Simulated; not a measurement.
# As2Ni2Eu2, r2SCAN with spin-orbit coupling: a self-consistent calculation at fixed positions

Program: an electronic-structure code (development build), plane waves with its own PAW datasets. The cell is a known structure type with other elements put in, at an estimated volume. It was generated, and needn't be a real material.

## Input

Lengths are in Å, energies in eV and positions fractional. Keys for the starting density, mixing and convergence are left out.

```yaml
crystal:
  lattice:
    - [0.0, 3.954791, 0.0]
    - [3.954791, 0.0, 0.0]
    - [1.977396, 1.977396, -8.228825]
  atoms:
    - { symbol: As, position: [0.5, 0.0, 0.0] }
    - { symbol: As, position: [0.0, 0.5, 0.0] }
    - { symbol: Ni, position: [0.3122, 0.3122, 0.3756], spin: 2, spin_axis: [-0.67155, -0.45377, 0.58576] }
    - { symbol: Ni, position: [0.6878, 0.6878, 0.6244], spin: 2, spin_axis: [-0.67155, -0.45377, 0.58576] }
    - { symbol: Eu, position: [0.1199, 0.1199, 0.7602], spin: 7, spin_axis: [-0.67155, -0.45377, 0.58576] }
    - { symbol: Eu, position: [0.8801, 0.8801, 0.2398], spin: 7, spin_axis: [-0.67155, -0.45377, 0.58576] }
kpoints:
  mp_grid: { grid: [5, 5, 3], shift: [0.5, 0.5, 0.5] }
magnetization:
  noncollinear: true
  spin_orbit: true
scf:
  occupations: { method: fermi_dirac }
hamiltonian:
  pseudopotentials: { kind: paw_fr }
  xc: r2scan
basis:
  ecutwfc: 500
```

## Result

- Free energy: -38933.6189 eV per cell, -6488.9365 eV per atom (its zero depends on the PAW datasets)
- Energy extrapolated to zero smearing: -38933.4912 eV per cell
- Valence electrons: 100
- k-points at the start of the run: 38
- Spin: spinor wavefunctions
- Total spin moment of the cell: about (-7.5, -5.1, 6.5) μB

Electrons near each atom are the smooth valence density's integral over a sphere (radii in Å: As 1.40, Ni 1.38, Eu 1.40). The spheres may overlap, only waves up to 11 Å⁻¹ are summed, and the values aren't ionic charges. The spin moments are the program's own, under a smooth weight round each atom that overlaps its neighbours', so an atom can show some of a neighbour's spin and they needn't add up to the total.

| Atom | Electrons | Spin moment (x, y, z), μB |
|---|---|---|
| As 1 | 14.25 | 0.05, 0.04, -0.05 |
| As 2 | 14.26 | 0.05, 0.03, -0.04 |
| Ni 3 | 17.12 | 0.64, 0.43, -0.56 |
| Ni 4 | 17.12 | 0.64, 0.43, -0.56 |
| Eu 5 | 14.94 | -4.16, -2.81, 3.63 |
| Eu 6 | 14.94 | -4.16, -2.81, 3.63 |

Long-wave Fourier components of the smooth valence density, as its integral over the cell times exp(-iG·r), in electrons:

| h k l | d, Å | Re | Im |
|---|---|---|---|
| 0 0 1 | 8.229 | 5.72 | 0.00 |
| 0 0 2 | 4.114 | -0.10 | 0.00 |
| 0 1 1 | 3.845 | 5.62 | 0.00 |
| 1 0 1 | 3.845 | 5.61 | 0.00 |
| 0 1 0 | 3.845 | 5.62 | 0.00 |
| 1 0 0 | 3.845 | 5.61 | 0.00 |
| 0 1 2 | 3.208 | 12.9 | 0.00 |
| 1 0 2 | 3.208 | 12.9 | 0.00 |
| 0 1 -1 | 3.208 | 12.9 | 0.00 |
| 1 0 -1 | 3.208 | 12.9 | 0.00 |
| 1 -1 0 | 2.796 | 25.0 | 0.00 |
| 1 1 1 | 2.796 | 25.0 | 0.00 |
| 0 0 3 | 2.743 | 33.2 | 0.00 |
| 1 1 2 | 2.648 | -35.4 | 0.00 |

This state isn't known to be the ground state.
